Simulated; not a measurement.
# F8Rb2Au2, PBE: a self-consistent calculation at fixed positions

Program: an electronic-structure code (development build), plane waves with its own PAW datasets. The cell is a known structure type with other elements put in, then strained and with its atoms displaced. It was generated, and needn't be a real material.

## Input

Lengths are in Å, energies in eV and positions fractional. Keys for the starting density, mixing and convergence are left out.

```yaml
crystal:
  lattice:
    - [0.012017, 6.23347, -0.003738]
    - [6.220954, 0.012017, -0.001618]
    - [3.118022, 3.126294, -5.937876]
  atoms:
    - { symbol: F, position: [0.793308, 0.286475, 0.772339] }
    - { symbol: F, position: [0.261195, 0.419656, 0.78436] }
    - { symbol: F, position: [0.425424, 0.952997, 0.778254] }
    - { symbol: F, position: [0.952717, 0.788586, 0.754967] }
    - { symbol: F, position: [0.688468, 0.564431, 0.218647] }
    - { symbol: F, position: [0.237171, 0.663895, 0.230826] }
    - { symbol: F, position: [0.071528, 0.221228, 0.219502] }
    - { symbol: F, position: [0.538758, 0.022301, 0.285959] }
    - { symbol: Rb, position: [0.233478, 0.203386, 0.503629] }
    - { symbol: Rb, position: [0.760587, 0.732909, 0.503052] }
    - { symbol: Au, position: [0.515914, 0.017238, 0.981292] }
    - { symbol: Au, position: [0.043274, 0.564326, 0.958323] }
kpoints:
  mp_grid: { grid: [3, 3, 3], shift: [0.0, 0.5, 0.0] }
magnetization:
  spin_polarized: false
scf:
  occupations: { method: gaussian, width: 0.0235 }
  lower_state_search: "off"
hamiltonian:
  pseudopotentials: { kind: paw }
  xc: pbe
basis:
  ecutwfc: 420
```

## Result

- Free energy: -39296.1323 eV per cell, -3274.6777 eV per atom (its zero depends on the PAW datasets)
- Energy extrapolated to zero smearing: -39296.1323 eV per cell
- Valence electrons: 112
- k-points at the start of the run: 14
- Spin: not polarised

Electrons near each atom are the smooth valence density's integral over a sphere (radii in Å: F 0.96, Rb 1.40, Au 1.40). The spheres may overlap, only waves up to 11 Å⁻¹ are summed, and the values aren't ionic charges.

| Atom | Electrons |
|---|---|
| F 1 | 6.67 |
| F 2 | 6.65 |
| F 3 | 6.64 |
| F 4 | 6.73 |
| F 5 | 6.57 |
| F 6 | 6.57 |
| F 7 | 6.58 |
| F 8 | 6.58 |
| Rb 9 | 7.52 |
| Rb 10 | 7.47 |
| Au 11 | 17.63 |
| Au 12 | 17.84 |

Long-wave Fourier components of the smooth valence density, as its integral over the cell times exp(-iG·r), in electrons:

| h k l | d, Å | Re | Im |
|---|---|---|---|
| 0 0 1 | 5.935 | 23.4 | 6.30 |
| 1 0 1 | 5.521 | -0.31 | 2.25 |
| 1 0 0 | 5.516 | -0.06 | -5.70 |
| 0 1 1 | 5.511 | -2.11 | 3.76 |
| 0 1 0 | 5.509 | 1.28 | 4.28 |
| 1 1 1 | 4.412 | -26.1 | 7.70 |
| 1 -1 0 | 4.395 | -26.8 | -0.99 |
| 1 1 2 | 3.543 | -37.2 | -2.93 |
| 1 1 0 | 3.539 | -36.8 | 6.95 |
| 1 -1 1 | 3.533 | -28.9 | -5.48 |
| 1 -1 -1 | 3.531 | -39.4 | 7.65 |
| 1 0 2 | 3.342 | 1.26 | -1.12 |
| 0 1 2 | 3.340 | 3.81 | 4.49 |
| 1 0 -1 | 3.339 | -0.48 | -8.60 |

This state isn't known to be the ground state.
